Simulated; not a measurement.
# Lu2Cs2Br6, BLYP: a self-consistent calculation at fixed positions

Program: an electronic-structure code (development build), plane waves with its own PAW datasets. The cell is a known structure type with other elements put in, then strained and with its atoms displaced. It was generated, and needn't be a real material.

## Input

Lengths are in Å, energies in eV and positions fractional. Keys for the starting density, mixing and convergence are left out.

```yaml
crystal:
  lattice:
    - [7.426913, -0.001031, -0.000344]
    - [-3.71435, 6.433404, 0.000143]
    - [-0.000292, -2.8e-05, 6.295504]
  atoms:
    - { symbol: Lu, position: [0.957616, 0.966012, 0.965998] }
    - { symbol: Lu, position: [0.016551, 0.002294, 0.520116] }
    - { symbol: Cs, position: [0.292154, 0.665901, 0.767343] }
    - { symbol: Cs, position: [0.646392, 0.33626, 0.234918] }
    - { symbol: Br, position: [0.171872, 0.344695, 0.238792] }
    - { symbol: Br, position: [0.82726, 0.145895, 0.761059] }
    - { symbol: Br, position: [0.694841, 0.829105, 0.255514] }
    - { symbol: Br, position: [0.822717, 0.6602, 0.7605] }
    - { symbol: Br, position: [0.16677, 0.837689, 0.236401] }
    - { symbol: Br, position: [0.319356, 0.17297, 0.756313] }
kpoints:
  mp_grid: { grid: [3, 3, 3], shift: [0.0, 0.0, 0.5] }
magnetization:
  spin_polarized: false
scf:
  occupations: { method: gaussian, width: 0.0263 }
  lower_state_search: "off"
hamiltonian:
  pseudopotentials: { kind: paw }
  xc: blyp
basis:
  ecutwfc: 420
```

## Result

- Free energy: -57671.5324 eV per cell, -5767.1532 eV per atom (its zero depends on the PAW datasets)
- Energy extrapolated to zero smearing: -57671.5310 eV per cell
- Valence electrons: 110
- k-points at the start of the run: 14
- Spin: not polarised

Electrons near each atom are the smooth valence density's integral over a sphere (radii in Å: Lu 1.40, Cs 1.40, Br 1.40). The spheres may overlap, only waves up to 11 Å⁻¹ are summed, and the values aren't ionic charges.

| Atom | Electrons |
|---|---|
| Lu 1 | 23.57 |
| Lu 2 | 23.34 |
| Cs 3 | 6.70 |
| Cs 4 | 6.69 |
| Br 5 | 6.16 |
| Br 6 | 6.35 |
| Br 7 | 6.31 |
| Br 8 | 6.36 |
| Br 9 | 6.22 |
| Br 10 | 6.31 |

Long-wave Fourier components of the smooth valence density, as its integral over the cell times exp(-iG·r), in electrons:

| h k l | d, Å | Re | Im |
|---|---|---|---|
| 1 -1 0 | 6.433 | 45.8 | -2.19 |
| 0 1 0 | 6.433 | 43.5 | 4.92 |
| 1 0 0 | 6.431 | 45.0 | 2.77 |
| 0 0 1 | 6.295 | 2.76 | 7.51 |
| 1 -1 -1 | 4.500 | 0.61 | -3.00 |
| 0 1 -1 | 4.499 | 0.41 | -3.11 |
| 0 1 1 | 4.499 | -2.85 | 11.9 |
| 1 -1 1 | 4.499 | -2.27 | 8.08 |
| 1 0 -1 | 4.499 | -1.02 | -1.09 |
| 1 0 1 | 4.499 | -0.42 | 14.9 |
| 1 -2 0 | 3.714 | 38.6 | -2.79 |
| 2 -1 0 | 3.713 | 37.4 | 6.72 |
| 1 1 0 | 3.713 | 36.7 | 9.19 |
| 2 -2 0 | 3.216 | 24.6 | -2.24 |

This state isn't known to be the ground state.
